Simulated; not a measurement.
# Cs2Ge2, r2SCAN: a self-consistent calculation at fixed positions

Program: an electronic-structure code (development build), plane waves with its own PAW datasets. The cell is a known structure type with other elements put in, at an estimated volume. It was generated, and needn't be a real material.

## Input

Lengths are in Å, energies in eV and positions fractional. Keys for the starting density, mixing and convergence are left out.

```yaml
crystal:
  lattice:
    - [5.2116, 0.0, 0.0]
    - [2.6058, -6.153542, 0.0]
    - [0.0, 0.0, -4.430427]
  atoms:
    - { symbol: Cs, position: [0.14, 0.72, 0.75] }
    - { symbol: Cs, position: [0.86, 0.28, 0.25] }
    - { symbol: Ge, position: [0.436, 0.128, 0.75] }
    - { symbol: Ge, position: [0.564, 0.872, 0.25] }
kpoints:
  mp_grid: { grid: [4, 3, 4], shift: [0.5, 0.5, 0.0] }
magnetization:
  spin_polarized: false
scf:
  occupations: { method: gaussian, width: 0.0358 }
  lower_state_search: "off"
hamiltonian:
  pseudopotentials: { kind: paw }
  xc: r2scan
basis:
  ecutwfc: 500
```

## Result

- Free energy: -19977.4182 eV per cell, -4994.3545 eV per atom (its zero depends on the PAW datasets)
- Energy extrapolated to zero smearing: -19977.4161 eV per cell
- Valence electrons: 46
- k-points at the start of the run: 18
- Spin: not polarised

Electrons near each atom are the smooth valence density's integral over a sphere (radii in Å: Cs 1.40, Ge 1.40). The spheres may overlap, only waves up to 11 Å⁻¹ are summed, and the values aren't ionic charges.

| Atom | Electrons |
|---|---|
| Cs 1 | 6.71 |
| Cs 2 | 6.71 |
| Ge 3 | 12.76 |
| Ge 4 | 12.76 |

Long-wave Fourier components of the smooth valence density, as its integral over the cell times exp(-iG·r), in electrons:

| h k l | d, Å | Re | Im |
|---|---|---|---|
| 0 1 0 | 6.154 | 15.1 | 0.00 |
| 1 0 0 | 4.799 | -14.9 | 0.00 |
| 1 1 0 | 4.799 | -14.9 | 0.00 |
| 0 1 1 | 3.595 | 7.43 | 0.00 |
| 0 1 -1 | 3.595 | -7.43 | 0.00 |
| 1 0 1 | 3.255 | 13.4 | 0.00 |
| 1 0 -1 | 3.255 | -13.4 | 0.00 |
| 1 1 1 | 3.255 | -13.4 | 0.00 |
| 1 1 -1 | 3.255 | 13.4 | 0.00 |
| 1 2 0 | 3.224 | -13.0 | 0.00 |
| 1 -1 0 | 3.224 | -13.0 | 0.00 |
| 0 2 0 | 3.077 | -6.71 | 0.00 |
| 1 2 1 | 2.607 | -18.5 | 0.00 |
| 1 2 -1 | 2.607 | 18.5 | 0.00 |

This state isn't known to be the ground state.
